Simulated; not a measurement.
# NaSrO2, r2SCANh: a self-consistent calculation at fixed positions

Program: an electronic-structure code (development build), plane waves with its own PAW datasets. The cell is a known structure type with other elements put in, then strained and with its atoms displaced. It was generated, and needn't be a real material.

## Input

Lengths are in Å, energies in eV and positions fractional. Keys for the starting density, mixing and convergence are left out.

```yaml
crystal:
  lattice:
    - [0.889446, -3.188649, -0.012664]
    - [0.016378, 1.713052, -2.820356]
    - [5.30781, 3.215959, -0.00623]
  atoms:
    - { symbol: Na, position: [0.003462, 0.995746, 0.005389] }
    - { symbol: Sr, position: [0.487977, 0.494188, 0.477984] }
    - { symbol: O, position: [0.236762, 0.751909, 0.672954] }
    - { symbol: O, position: [0.794035, 0.249549, 0.333378] }
kpoints:
  mp_grid: { grid: [4, 4, 2], shift: [0, 0, 0] }
magnetization:
  spin_polarized: false
scf:
  occupations: { method: fermi_dirac }
hamiltonian:
  pseudopotentials: { kind: paw }
  xc: r2scanh
basis:
  ecutwfc: 500
```

## Result

The hybrid ran on the mesh above. Its free energy and density were then corrected to a 6×6×3 mesh, by adding the change that an r2SCAN run showed between the two meshes.

- Free energy: -6178.9203 eV per cell, -1544.7301 eV per atom (its zero depends on the PAW datasets)
- Valence electrons: 31
- k-points at the start of the run: 20
- Spin: not polarised

Electrons near each atom are the smooth valence density's integral over a sphere (radii in Å: Na 1.40, Sr 1.40, O 0.95). The spheres may overlap, only waves up to 11 Å⁻¹ are summed, and the values aren't ionic charges.

| Atom | Electrons |
|---|---|
| Na 1 | 8.22 |
| Sr 2 | 8.93 |
| O 3 | 5.63 |
| O 4 | 5.76 |

Long-wave Fourier components of the smooth valence density, as its integral over the cell times exp(-iG·r), in electrons:

| h k l | d, Å | Re | Im |
|---|---|---|---|
| 0 0 1 | 5.892 | -5.39 | -1.23 |
| 0 0 2 | 2.946 | 6.18 | 1.06 |
| 1 0 0 | 2.839 | 3.68 | -0.57 |
| 0 1 0 | 2.826 | 2.15 | -0.02 |
| 1 -1 -1 | 2.825 | 4.90 | 0.12 |
| 1 0 -1 | 2.734 | 2.50 | 0.43 |
| 0 1 1 | 2.733 | 3.10 | 0.87 |
| 1 -1 0 | 2.713 | 2.18 | 0.63 |
| 1 0 1 | 2.411 | 15.3 | -0.32 |
| 1 -1 -2 | 2.408 | 14.7 | -0.98 |
| 0 1 -1 | 2.396 | 16.0 | 0.12 |
| 0 1 2 | 2.236 | 8.73 | -1.40 |
| 1 0 -2 | 2.230 | 7.94 | 0.55 |
| 1 -1 1 | 2.214 | 7.17 | -1.44 |

This state isn't known to be the ground state.
